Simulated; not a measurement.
# Pt4CoFe2S7, a composed functional +U: a self-consistent calculation at fixed positions

Program: an electronic-structure code (development build), plane waves with its own PAW datasets. The cell is a known structure type with other elements put in, at an estimated volume. It was generated, and needn't be a real material.

## Input

Lengths are in Å, energies in eV and positions fractional. Keys for the starting density, mixing and convergence are left out.

```yaml
crystal:
  lattice:
    - [0.0, 5.359155, 0.0]
    - [5.885167, -2.679578, 0.0]
    - [1.260132, 0.0, -8.2659]
  atoms:
    - { symbol: Pt, position: [0.84813, 0.28606, 0.06588] }
    - { symbol: Pt, position: [0.56207, 0.71394, 0.93412] }
    - { symbol: Pt, position: [0.42234, 0.42308, 0.35857] }
    - { symbol: Pt, position: [0.99926, 0.57692, 0.64143] }
    - { symbol: Co, position: [0.7206, 0.0, 0.5] }
    - { symbol: Fe, position: [0.15463, 0.85406, 0.21791] }
    - { symbol: Fe, position: [0.30057, 0.14594, 0.78209] }
    - { symbol: S, position: [0.9762, 0.0, 0.0] }
    - { symbol: S, position: [0.52938, 0.13796, 0.2833] }
    - { symbol: S, position: [0.39142, 0.86204, 0.7167] }
    - { symbol: S, position: [0.23755, 0.5685, 0.148] }
    - { symbol: S, position: [0.66905, 0.4315, 0.852] }
    - { symbol: S, position: [0.82562, 0.71484, 0.4197] }
    - { symbol: S, position: [0.11078, 0.28516, 0.5803] }
kpoints:
  mp_grid: { grid: [4, 3, 2], shift: [0.5, 0.5, 0.0] }
magnetization:
  spin_polarized: false
scf:
  occupations: { method: fermi_dirac, width: 0.0695 }
  lower_state_search: "off"
hamiltonian:
  pseudopotentials: { kind: paw }
  xc:
    exchange: { pbe: { weight: 1.0, kappa: 0.64, mu: 0.1215 } }
    correlation: pbe
  hubbard:
    projectors: all-electron-ortho-atomic
    sites:
      - { species: Co, l: d, u_eff: 1.16 }
      - { species: Fe, l: d, u_eff: 5.68 }
basis:
  ecutwfc: 420
```

## Result

- Free energy: -69581.2473 eV per cell, -4970.0891 eV per atom (its zero depends on the PAW datasets)
- Energy extrapolated to zero smearing: -69581.1337 eV per cell
- Valence electrons: 163
- k-points at the start of the run: 12
- Spin: not polarised

Electrons near each atom are the smooth valence density's integral over a sphere (radii in Å: Pt 1.40, Co 1.39, Fe 1.40, S 1.32). The spheres may overlap, only waves up to 11 Å⁻¹ are summed, and the values aren't ionic charges.

| Atom | Electrons |
|---|---|
| Pt 1 | 17.18 |
| Pt 2 | 17.18 |
| Pt 3 | 17.20 |
| Pt 4 | 17.20 |
| Co 5 | 16.60 |
| Fe 6 | 15.89 |
| Fe 7 | 15.89 |
| S 8 | 5.51 |
| S 9 | 5.59 |
| S 10 | 5.59 |
| S 11 | 5.70 |
| S 12 | 5.70 |
| S 13 | 5.57 |
| S 14 | 5.57 |

Eigenvalues of the Hubbard occupation matrices (for one spin):

- Co 5 3d: 0.65 0.73 0.75 0.90 0.91
- Fe 6 3d: 0.24 0.37 0.88 0.96 0.96
- Fe 7 3d: 0.26 0.35 0.88 0.96 0.96

Long-wave Fourier components of the smooth valence density, as its integral over the cell times exp(-iG·r), in electrons:

| h k l | d, Å | Re | Im |
|---|---|---|---|
| 0 0 1 | 8.266 | -0.45 | 0.00 |
| 0 1 0 | 5.818 | -1.22 | 0.00 |
| 0 1 1 | 5.136 | -1.12 | 0.00 |
| 1 0 0 | 4.868 | -2.35 | 0.08 |
| 1 -1 0 | 4.868 | -2.35 | 0.08 |
| 0 1 -1 | 4.452 | -1.63 | 0.00 |
| 1 -1 -1 | 4.315 | -2.71 | -0.02 |
| 1 0 1 | 4.315 | -2.71 | -0.02 |
| 0 0 2 | 4.133 | 1.58 | 0.00 |
| 1 -1 1 | 4.083 | -1.02 | -0.06 |
| 1 0 -1 | 4.083 | -1.02 | -0.06 |
| 0 1 2 | 3.638 | 1.27 | 0.00 |
| 1 0 2 | 3.253 | 1.37 | 4.01 |
| 1 -1 -2 | 3.253 | 1.37 | 4.01 |

This state isn't known to be the ground state.
